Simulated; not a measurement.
# Bi2Mg2Ba, r2SCAN: a self-consistent calculation at fixed positions

Program: an electronic-structure code (development build), plane waves with its own PAW datasets. The cell matches entry 7221204 of the Crystallography Open Database, at 0.992 times its volume per atom.

## Input

Lengths are in Å, energies in eV and positions fractional. Keys for the starting density, mixing and convergence are left out.

```yaml
crystal:
  lattice:
    - [4.84730074, 0.0, 0.0]
    - [-2.42365037, 4.19788213, 0.0]
    - [0.0, 0.0, 8.198521]
  atoms:
    - { symbol: Bi, position: [0.3333, 0.6667, 0.2641] }
    - { symbol: Bi, position: [0.6667, 0.3333, 0.7359] }
    - { symbol: Mg, position: [0.3333, 0.6667, 0.6274] }
    - { symbol: Mg, position: [0.6667, 0.3333, 0.3726] }
    - { symbol: Ba, position: [0.0, 0.0, 0.0] }
kpoints:
  mp_grid: { grid: [4, 4, 3], shift: [0.0, 0.0, 0.0] }
magnetization:
  spin_polarized: false
scf:
  occupations: { method: fermi_dirac }
  lower_state_search: "off"
hamiltonian:
  pseudopotentials: { kind: paw }
  xc: r2scan
basis:
  ecutwfc: 500
```

## Result

- Free energy: -34643.2974 eV per cell, -6928.6595 eV per atom (its zero depends on the PAW datasets)
- Energy extrapolated to zero smearing: -34643.2969 eV per cell
- Valence electrons: 60
- k-points at the start of the run: 17
- Spin: not polarised

Electrons near each atom are the smooth valence density's integral over a sphere (radii in Å: Bi 1.40, Mg 1.40, Ba 1.40). The spheres may overlap, only waves up to 11 Å⁻¹ are summed, and the values aren't ionic charges.

| Atom | Electrons |
|---|---|
| Bi 1 | 13.07 |
| Bi 2 | 13.07 |
| Mg 3 | 8.82 |
| Mg 4 | 8.82 |
| Ba 5 | 7.35 |

Long-wave Fourier components of the smooth valence density, as its integral over the cell times exp(-iG·r), in electrons:

| h k l | d, Å | Re | Im |
|---|---|---|---|
| 0 0 1 | 8.198 | -7.07 | 0.00 |
| 1 -1 0 | 4.198 | -13.3 | 0.00 |
| 0 1 0 | 4.198 | -13.3 | 0.00 |
| 1 0 0 | 4.198 | -13.3 | 0.00 |
| 0 0 2 | 4.099 | -15.9 | 0.00 |
| 1 -1 1 | 3.737 | 18.4 | 0.00 |
| 1 -1 -1 | 3.737 | 3.60 | 0.00 |
| 0 1 1 | 3.736 | 18.3 | 0.00 |
| 0 1 -1 | 3.736 | 3.59 | 0.00 |
| 1 0 1 | 3.736 | 3.59 | 0.00 |
| 1 0 -1 | 3.736 | 18.3 | 0.00 |
| 1 -1 2 | 2.933 | 20.8 | 0.00 |
| 1 -1 -2 | 2.933 | 1.34 | 0.00 |
| 0 1 2 | 2.933 | 20.8 | 0.00 |

This state isn't known to be the ground state.
